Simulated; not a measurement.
# Ir4Br12, PBEsol: a self-consistent calculation at fixed positions

Program: an electronic-structure code (development build), plane waves with its own PAW datasets. The cell is a known structure type with other elements put in, then strained and with its atoms displaced. It was generated, and needn't be a real material.

## Input

Lengths are in Å, energies in eV and positions fractional. Keys for the starting density, mixing and convergence are left out.

```yaml
crystal:
  lattice:
    - [6.440083, 0.003568, -0.004539]
    - [0.006179, 11.169197, 0.015537]
    - [-0.004098, 0.008102, 5.809916]
  atoms:
    - { symbol: Ir, position: [0.261021, 0.265218, 0.009384] }
    - { symbol: Ir, position: [0.741168, 0.734487, 0.494617] }
    - { symbol: Ir, position: [0.261303, 0.243079, 0.544596] }
    - { symbol: Ir, position: [0.751631, 0.753473, 0.999413] }
    - { symbol: Br, position: [0.395685, 0.413972, 0.75882] }
    - { symbol: Br, position: [0.561725, 0.606903, 0.209197] }
    - { symbol: Br, position: [0.42789, 0.09921, 0.72518] }
    - { symbol: Br, position: [0.587284, 0.889185, 0.258574] }
    - { symbol: Br, position: [0.092293, 0.399588, 0.272905] }
    - { symbol: Br, position: [0.925881, 0.604048, 0.766093] }
    - { symbol: Br, position: [0.099699, 0.086927, 0.211424] }
    - { symbol: Br, position: [0.941291, 0.882504, 0.719541] }
    - { symbol: Br, position: [0.539897, 0.218708, 0.286957] }
    - { symbol: Br, position: [0.444316, 0.722875, 0.764136] }
    - { symbol: Br, position: [0.971832, 0.250691, 0.741566] }
    - { symbol: Br, position: [0.05073, 0.732485, 0.227701] }
kpoints:
  mp_grid: { grid: [3, 2, 3], shift: [0.0, 0.5, 0.0] }
magnetization:
  spin_polarized: false
scf:
  occupations: { method: fermi_dirac, width: 0.0456 }
  lower_state_search: "off"
hamiltonian:
  pseudopotentials: { kind: paw }
  xc: pbesol
basis:
  ecutwfc: 420
```

## Result

- Free energy: -80033.0422 eV per cell, -5002.0651 eV per atom (its zero depends on the PAW datasets)
- Energy extrapolated to zero smearing: -80033.0191 eV per cell
- Valence electrons: 152
- k-points at the start of the run: 9
- Spin: not polarised

Electrons near each atom are the smooth valence density's integral over a sphere (radii in Å: Ir 1.40, Br 1.40). The spheres may overlap, only waves up to 11 Å⁻¹ are summed, and the values aren't ionic charges.

| Atom | Electrons |
|---|---|
| Ir 1 | 16.19 |
| Ir 2 | 16.18 |
| Ir 3 | 16.60 |
| Ir 4 | 16.40 |
| Br 5 | 6.24 |
| Br 6 | 6.24 |
| Br 7 | 6.39 |
| Br 8 | 6.26 |
| Br 9 | 6.16 |
| Br 10 | 6.23 |
| Br 11 | 6.04 |
| Br 12 | 6.16 |
| Br 13 | 6.28 |
| Br 14 | 6.21 |
| Br 15 | 6.48 |
| Br 16 | 6.24 |

Long-wave Fourier components of the smooth valence density, as the integral over the cell of the density times exp(-iG·r), in electrons:

| h k l | d, Å | Re | Im |
|---|---|---|---|
| 0 1 0 | 11.169 | -3.05 | 2.18 |
| 1 0 0 | 6.440 | -2.56 | -3.95 |
| 0 0 1 | 5.810 | 0.85 | 3.03 |
| 0 2 0 | 5.585 | -64.8 | -5.39 |
| 1 1 0 | 5.582 | -64.0 | 2.64 |
| 1 -1 0 | 5.576 | 62.9 | -0.62 |
| 0 1 1 | 5.160 | 1.30 | 0.74 |
| 0 1 -1 | 5.148 | -5.77 | 4.37 |
| 1 0 -1 | 4.317 | -2.29 | -2.22 |
| 1 0 1 | 4.311 | 5.05 | 0.17 |
| 1 2 0 | 4.221 | 4.53 | 2.32 |
| 1 -2 0 | 4.217 | -1.58 | -5.12 |
| 0 2 1 | 4.032 | 0.05 | 0.63 |
| 1 -1 -1 | 4.028 | 0.84 | -0.59 |

This state isn't known to be the ground state.
